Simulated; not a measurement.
# Sr4Bi2, r2SCAN: a self-consistent calculation at fixed positions

Program: an electronic-structure code (development build), plane waves with its own PAW datasets. The cell matches entry 9008355 of the Crystallography Open Database, at 0.961 times its volume per atom.

## Input

Lengths are in Å, energies in eV and positions fractional. Keys for the starting density, mixing and convergence are left out.

```yaml
crystal:
  lattice:
    - [-2.47216063, 2.47216063, 8.72411176]
    - [2.47216063, -2.47216063, 8.72411176]
    - [2.47216063, 2.47216063, -8.72411176]
  atoms:
    - { symbol: Sr, position: [0.5, 0.0, 0.5] }
    - { symbol: Sr, position: [0.0, 0.5, 0.5] }
    - { symbol: Sr, position: [0.329, 0.329, 0.0] }
    - { symbol: Sr, position: [0.671, 0.671, 0.0] }
    - { symbol: Bi, position: [0.138, 0.138, 0.0] }
    - { symbol: Bi, position: [0.862, 0.862, 0.0] }
kpoints:
  mp_grid: { grid: [4, 4, 5], shift: [0.0, 0.0, 0.0] }
magnetization:
  spin_polarized: false
scf:
  occupations: { method: fermi_dirac }
  lower_state_search: "off"
hamiltonian:
  pseudopotentials: { kind: paw }
  xc: r2scan
basis:
  ecutwfc: 500
```

## Result

- Free energy: -39047.9774 eV per cell, -6507.9962 eV per atom (its zero depends on the PAW datasets)
- Energy extrapolated to zero smearing: -39047.9515 eV per cell
- Valence electrons: 70
- k-points at the start of the run: 27
- Spin: not polarised

Electrons near each atom are the smooth valence density's integral over a sphere (radii in Å: Sr 1.40, Bi 1.40). The spheres may overlap, only waves up to 11 Å⁻¹ are summed, and the values aren't ionic charges.

| Atom | Electrons |
|---|---|
| Sr 1 | 8.09 |
| Sr 2 | 8.09 |
| Sr 3 | 8.00 |
| Sr 4 | 8.00 |
| Bi 5 | 13.05 |
| Bi 6 | 13.05 |

Long-wave Fourier components of the smooth valence density, as the integral over the cell of the density times exp(-iG·r), in electrons:

| h k l | d, Å | Re | Im |
|---|---|---|---|
| 1 1 -1 | 8.724 | 3.62 | 0.00 |
| 0 1 0 | 4.757 | 8.21 | 0.00 |
| 0 1 -1 | 4.757 | 8.21 | 0.00 |
| 1 0 0 | 4.757 | 8.21 | 0.00 |
| 1 0 -1 | 4.757 | 8.21 | 0.00 |
| 2 2 -2 | 4.362 | -12.9 | 0.00 |
| 1 2 -2 | 3.767 | -5.61 | 0.00 |
| 1 2 -1 | 3.767 | -5.61 | 0.00 |
| 2 1 -2 | 3.767 | -5.61 | 0.00 |
| 2 1 -1 | 3.767 | -5.61 | 0.00 |
| 0 0 1 | 3.496 | 18.7 | 0.00 |
| 1 -1 0 | 3.496 | 18.7 | 0.00 |
| 0 2 -1 | 3.245 | -18.2 | 0.00 |
| 1 1 0 | 3.245 | -18.2 | 0.00 |

This state isn't known to be the ground state.
